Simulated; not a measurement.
# Ta2O6Ag2, PBE: a self-consistent calculation at fixed positions

Program: an electronic-structure code (development build), plane waves with its own PAW datasets. The cell is strained, with displaced atoms. It was generated, and needn't be a real material.

## Input

Lengths are in Å, energies in eV and positions fractional. Keys for the starting density, mixing and convergence are left out.

```yaml
crystal:
  lattice:
    - [5.505183, 0.039256, 0.029355]
    - [-2.718595, 4.784787, -0.055269]
    - [0.001614, -3.241704, 4.602129]
  atoms:
    - { symbol: Ta, position: [0.997415, 0.989111, 0.996691] }
    - { symbol: Ta, position: [0.511852, 0.00412, 0.499949] }
    - { symbol: O, position: [0.80082, 0.509963, 0.758356] }
    - { symbol: O, position: [0.238484, 0.057999, 0.753936] }
    - { symbol: O, position: [0.700883, 0.928838, 0.741719] }
    - { symbol: O, position: [0.745924, 0.948943, 0.257445] }
    - { symbol: O, position: [0.206427, 0.521649, 0.25508] }
    - { symbol: O, position: [0.315608, 0.05308, 0.250966] }
    - { symbol: Ag, position: [0.249933, 0.502649, 0.74715] }
    - { symbol: Ag, position: [0.738241, 0.489805, 0.242775] }
kpoints:
  mp_grid: { grid: [4, 5, 4], shift: [0.5, 0.5, 0.5] }
magnetization:
  spin_polarized: false
scf:
  occupations: { method: gaussian, width: 0.0207 }
  lower_state_search: "off"
hamiltonian:
  pseudopotentials: { kind: paw }
  xc: pbe
basis:
  ecutwfc: 420
```

## Result

- Free energy: -38454.8152 eV per cell, -3845.4815 eV per atom (its zero depends on the PAW datasets)
- Energy extrapolated to zero smearing: -38454.8152 eV per cell
- Valence electrons: 100
- k-points at the start of the run: 40
- Spin: not polarised

Electrons near each atom are the smooth valence density's integral over a sphere (radii in Å: Ta 1.40, O 0.95, Ag 1.40). The spheres may overlap, only waves up to 11 Å⁻¹ are summed, and the values aren't ionic charges.

| Atom | Electrons |
|---|---|
| Ta 1 | 11.89 |
| Ta 2 | 11.96 |
| O 3 | 5.83 |
| O 4 | 5.74 |
| O 5 | 5.77 |
| O 6 | 5.80 |
| O 7 | 5.76 |
| O 8 | 5.76 |
| Ag 9 | 17.86 |
| Ag 10 | 17.86 |

Long-wave Fourier components of the smooth valence density, as its integral over the cell times exp(-iG·r), in electrons:

| h k l | d, Å | Re | Im |
|---|---|---|---|
| 0 0 1 | 4.574 | 0.10 | 0.18 |
| 0 1 -1 | 4.558 | 0.40 | 0.72 |
| 1 0 0 | 4.537 | -1.53 | 0.86 |
| 1 -1 0 | 4.462 | 0.53 | -0.06 |
| 1 -1 1 | 3.937 | -4.18 | -0.41 |
| 1 0 -1 | 3.935 | -3.89 | -2.25 |
| 0 1 0 | 3.904 | -4.24 | 1.02 |
| 0 1 -2 | 2.815 | 28.4 | -1.63 |
| 1 0 1 | 2.793 | 28.1 | 2.37 |
| 1 1 -1 | 2.785 | 25.7 | 0.52 |
| 1 -1 -1 | 2.757 | 27.8 | -4.13 |
| 2 -1 0 | 2.752 | 26.4 | 0.98 |
| 1 -2 1 | 2.751 | 26.1 | 0.21 |
| 1 -1 2 | 2.394 | -0.53 | 0.11 |

This state isn't known to be the ground state.
